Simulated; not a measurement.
# CrCo2Cl2, a composed functional: a self-consistent calculation at fixed positions

Program: an electronic-structure code (development build), plane waves with its own PAW datasets. The cell is a known structure type with other elements put in, at an estimated volume. It was generated, and needn't be a real material.

## Input

Lengths are in Å, energies in eV and positions fractional. Keys for the starting density, mixing and convergence are left out.

```yaml
crystal:
  lattice:
    - [-3.85571914, 0.0, 0.0]
    - [0.0, -4.03596982, 3.98203998]
    - [0.0, 4.03596982, 3.98203998]
  atoms:
    - { symbol: Cr, position: [0.0, 0.0, 0.0] }
    - { symbol: Co, position: [0.0, 0.75, 0.25] }
    - { symbol: Co, position: [0.0, 0.25, 0.75] }
    - { symbol: Cl, position: [0.5, 0.226, 0.226] }
    - { symbol: Cl, position: [0.5, 0.774, 0.774] }
kpoints:
  mp_grid: { grid: [5, 3, 3], shift: [0.0, 0.5, 0.5] }
magnetization:
  spin_polarized: false
scf:
  occupations: { method: fermi_dirac, width: 0.0132 }
  lower_state_search: "off"
hamiltonian:
  pseudopotentials: { kind: paw }
  xc:
    exchange: { pbe: { weight: 1.0, kappa: 0.579, mu: 0.2359 } }
    correlation: lda
basis:
  ecutwfc: 420
```

## Result

- Free energy: -15911.6430 eV per cell, -3182.3286 eV per atom (its zero depends on the PAW datasets)
- Energy extrapolated to zero smearing: -15911.6397 eV per cell
- Valence electrons: 62
- k-points at the start of the run: 12
- Spin: not polarised

Electrons near each atom are the smooth valence density's integral over a sphere (radii in Å: Cr 1.40, Co 1.39, Cl 1.28). The spheres may overlap, only waves up to 11 Å⁻¹ are summed, and the values aren't ionic charges.

| Atom | Electrons |
|---|---|
| Cr 1 | 13.79 |
| Co 2 | 16.31 |
| Co 3 | 16.31 |
| Cl 4 | 6.15 |
| Cl 5 | 6.15 |

Long-wave Fourier components of the smooth valence density, as its integral over the cell times exp(-iG·r), in electrons:

| h k l | d, Å | Re | Im |
|---|---|---|---|
| 0 1 0 | 5.669 | 14.1 | 0.00 |
| 0 0 1 | 5.669 | 14.1 | 0.00 |
| 0 1 -1 | 4.036 | -7.97 | 0.00 |
| 0 1 1 | 3.982 | 30.0 | 0.00 |
| 1 0 0 | 3.856 | 29.3 | 0.00 |
| 1 1 0 | 3.188 | 8.77 | 0.00 |
| 1 -1 0 | 3.188 | 8.77 | 0.00 |
| 1 0 1 | 3.188 | 8.77 | 0.00 |
| 1 0 -1 | 3.188 | 8.77 | 0.00 |
| 0 2 0 | 2.835 | -21.7 | 0.00 |
| 0 0 2 | 2.835 | -21.7 | 0.00 |
| 1 1 -1 | 2.788 | -21.7 | 0.00 |
| 1 -1 1 | 2.788 | -21.7 | 0.00 |
| 1 1 1 | 2.770 | 39.2 | 0.00 |

This state isn't known to be the ground state.
